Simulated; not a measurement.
# VCl2, PBEsol +U with spin-orbit coupling: a self-consistent calculation at fixed positions

Program: an electronic-structure code (development build), plane waves with its own PAW datasets. The cell is a known structure type with other elements put in, at an estimated volume. It was generated, and needn't be a real material.

## Input

Lengths are in Å, energies in eV and positions fractional. Keys for the starting density, mixing and convergence are left out.

```yaml
crystal:
  lattice:
    - [1.02328, -3.407536, 0.0]
    - [0.0, 1.857409, -3.034546]
    - [6.185205, 0.0, 0.0]
  atoms:
    - { symbol: V, position: [0.0, 0.0, 0.0], spin: 2, spin_axis: [1.0, 0.0, 0.0] }
    - { symbol: Cl, position: [0.5, 0.75, 0.75] }
    - { symbol: Cl, position: [0.5, 0.25, 0.25] }
kpoints:
  mp_grid: { grid: [6, 6, 3], shift: [0.0, 0.0, 0.5] }
magnetization:
  noncollinear: true
  spin_orbit: true
scf:
  occupations: { method: cold, width: 0.0373 }
hamiltonian:
  pseudopotentials: { kind: paw_fr }
  xc: pbesol
  hubbard:
    projectors: all-electron-ortho-atomic
    sites: [{ species: V, l: d, u: 4.33, j: 0.77 }]
basis:
  ecutwfc: 420
```

## Result

- Free energy: -5009.3557 eV per cell, -1669.7852 eV per atom (its zero depends on the PAW datasets)
- Energy extrapolated to zero smearing: -5009.3557 eV per cell
- Valence electrons: 27
- k-points at the start of the run: 34
- Spin: spinor wavefunctions
- Total spin moment of the cell: about (3.0, 0.0, 0.0) μB

Electrons near each atom are the smooth valence density's integral over a sphere (radii in Å: V 1.40, Cl 1.28). The spheres may overlap, only waves up to 11 Å⁻¹ are summed, and the values aren't ionic charges. The spin moments are the program's own, under a smooth weight round each atom that overlaps its neighbours', so an atom can show some of a neighbour's spin and they needn't add up to the total.

| Atom | Electrons | Spin moment (x, y, z), μB |
|---|---|---|
| V 1 | 11.91 | 2.39, 0.00, 0.00 |
| Cl 2 | 6.26 | 0.06, 0.00, 0.00 |
| Cl 3 | 6.26 | 0.06, 0.00, 0.00 |

Eigenvalues of the Hubbard occupation matrices (spin and orbital together):

- V 1 3d: 0.03 0.03 0.03 0.13 0.13 0.15 0.15 0.99 0.99 0.99

Long-wave Fourier components of the smooth valence density, as the integral over the cell of the density times exp(-iG·r), in electrons:

| h k l | d, Å | Re | Im |
|---|---|---|---|
| 0 0 1 | 5.834 | 11.2 | 0.00 |
| 0 1 0 | 3.034 | 8.37 | 0.00 |
| 1 -1 0 | 3.034 | 8.37 | 0.00 |
| 1 0 1 | 3.034 | 8.37 | 0.00 |
| 0 0 2 | 2.917 | 1.50 | 0.00 |
| 1 0 0 | 2.906 | 1.47 | 0.00 |
| 0 1 1 | 2.906 | 1.47 | 0.00 |
| 1 -1 1 | 2.906 | 1.47 | 0.00 |
| 0 1 -1 | 2.519 | 12.5 | 0.00 |
| 1 -1 -1 | 2.519 | 12.5 | 0.00 |
| 1 0 2 | 2.519 | 12.5 | 0.00 |
| 1 0 -1 | 2.313 | 6.68 | 0.00 |
| 0 1 2 | 2.313 | 6.68 | 0.00 |
| 1 -1 2 | 2.313 | 6.68 | 0.00 |

This state isn't known to be the ground state.
